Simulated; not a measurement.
# Sc2Mg2, a composed functional: a self-consistent calculation at fixed positions

Program: an electronic-structure code (development build), plane waves with its own PAW datasets. The cell is a known structure type with other elements put in, then strained and with its atoms displaced. It was generated, and needn't be a real material.

## Input

Lengths are in Å, energies in eV and positions fractional. Keys for the starting density, mixing and convergence are left out.

```yaml
crystal:
  lattice:
    - [5.009737, 0.031455, 0.019751]
    - [0.038042, 6.065492, 0.006109]
    - [0.0511, 0.0055, 5.235191]
  atoms:
    - { symbol: Sc, position: [0.036182, 0.186933, 0.18783] }
    - { symbol: Sc, position: [0.036638, 0.798106, 0.696043] }
    - { symbol: Mg, position: [0.525649, 0.631806, 0.181016] }
    - { symbol: Mg, position: [0.443811, 0.346104, 0.686289] }
kpoints:
  mp_grid: { grid: [2, 2, 2], shift: [0, 0, 0] }
magnetization:
  spin_polarized: false
scf:
  occupations: { method: fermi_dirac, width: 0.1277 }
hamiltonian:
  pseudopotentials: { kind: paw }
  xc:
    exchange: pbe
    correlation: pbe
    exx: { coeff: 0.141, omega: 0.126 }
basis:
  ecutwfc: 420
```

## Result

The hybrid ran on the mesh above. Its free energy and density were then corrected to a 4×3×4 mesh, by adding the change that a PBE run showed between the two meshes.

- Free energy: -8116.4011 eV per cell, -2029.1003 eV per atom (its zero depends on the PAW datasets)
- Valence electrons: 42
- k-points at the start of the run: 8
- Spin: not polarised

Electrons near each atom are the smooth valence density's integral over a sphere (radii in Å: Sc 1.40, Mg 1.40). The spheres may overlap, only waves up to 11 Å⁻¹ are summed, and the values aren't ionic charges.

| Atom | Electrons |
|---|---|
| Sc 1 | 9.11 |
| Sc 2 | 9.11 |
| Mg 3 | 8.68 |
| Mg 4 | 8.71 |

Long-wave Fourier components of the smooth valence density, as its integral over the cell times exp(-iG·r), in electrons:

| h k l | d, Å | Re | Im |
|---|---|---|---|
| 0 1 0 | 6.065 | -4.73 | -0.48 |
| 0 0 1 | 5.235 | 0.69 | 0.29 |
| 1 0 0 | 5.009 | 0.25 | -5.53 |
| 0 1 1 | 3.967 | -1.99 | 0.12 |
| 0 1 -1 | 3.959 | 1.72 | -0.16 |
| 1 1 0 | 3.886 | 11.3 | 0.14 |
| 1 -1 0 | 3.839 | 17.3 | -1.01 |
| 1 0 1 | 3.644 | 3.58 | 1.85 |
| 1 0 -1 | 3.595 | -3.63 | 1.10 |
| 1 1 1 | 3.138 | -22.4 | -9.26 |
| 1 -1 1 | 3.109 | 19.7 | 4.78 |
| 1 1 -1 | 3.103 | 22.8 | -9.45 |
| 1 -1 -1 | 3.082 | -16.9 | 10.1 |
| 0 2 0 | 3.033 | -12.4 | -1.33 |

This state isn't known to be the ground state.
